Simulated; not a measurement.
# ZrPr, PBE: a self-consistent calculation at fixed positions

Program: an electronic-structure code (development build), plane waves with its own PAW datasets. The cell is a known structure type with other elements put in, at an estimated volume. It was generated, and needn't be a real material.

## Input

Lengths are in Å, energies in eV and positions fractional. Keys for the starting density, mixing and convergence are left out.

```yaml
crystal:
  lattice:
    - [0.0, 2.943186, 2.943186]
    - [2.943186, 0.0, 2.943186]
    - [2.943186, 2.943186, 0.0]
  atoms:
    - { symbol: Zr, position: [0.0, 0.0, 0.0] }
    - { symbol: Pr, position: [0.5, 0.5, 0.5] }
kpoints:
  mp_grid: { grid: [5, 5, 5], shift: [0.0, 0.0, 0.0] }
magnetization:
  spin_polarized: false
scf:
  occupations: { method: fermi_dirac }
  lower_state_search: "off"
hamiltonian:
  pseudopotentials: { kind: paw }
  xc: pbe
basis:
  ecutwfc: 420
```

## Result

- Free energy: -11116.4137 eV per cell, -5558.2069 eV per atom (its zero depends on the PAW datasets)
- Energy extrapolated to zero smearing: -11116.2484 eV per cell
- Valence electrons: 25
- k-points at the start of the run: 10
- Spin: not polarised

Electrons near each atom are the smooth valence density's integral over a sphere (radii in Å: Zr 1.40, Pr 1.40). The spheres may overlap, only waves up to 11 Å⁻¹ are summed, and the values aren't ionic charges.

| Atom | Electrons |
|---|---|
| Zr 1 | 10.28 |
| Pr 2 | 10.76 |

Long-wave Fourier components of the smooth valence density, as its integral over the cell times exp(-iG·r), in electrons:

| h k l | d, Å | Re | Im |
|---|---|---|---|
| 0 0 1 | 3.398 | 0.20 | 0.00 |
| 0 1 0 | 3.398 | 0.20 | 0.00 |
| 1 0 0 | 3.398 | 0.20 | 0.00 |
| 1 1 1 | 3.398 | 0.20 | 0.00 |
| 0 1 1 | 2.943 | 11.1 | 0.00 |
| 1 0 1 | 2.943 | 11.1 | 0.00 |
| 1 1 0 | 2.943 | 11.1 | 0.00 |
| 0 1 -1 | 2.081 | 6.12 | 0.00 |
| 1 0 -1 | 2.081 | 6.12 | 0.00 |
| 1 1 2 | 2.081 | 6.12 | 0.00 |
| 1 2 1 | 2.081 | 6.12 | 0.00 |
| 1 -1 0 | 2.081 | 6.12 | 0.00 |
| 2 1 1 | 2.081 | 6.12 | 0.00 |
| 0 1 2 | 1.775 | 0.90 | 0.00 |

This state isn't known to be the ground state.
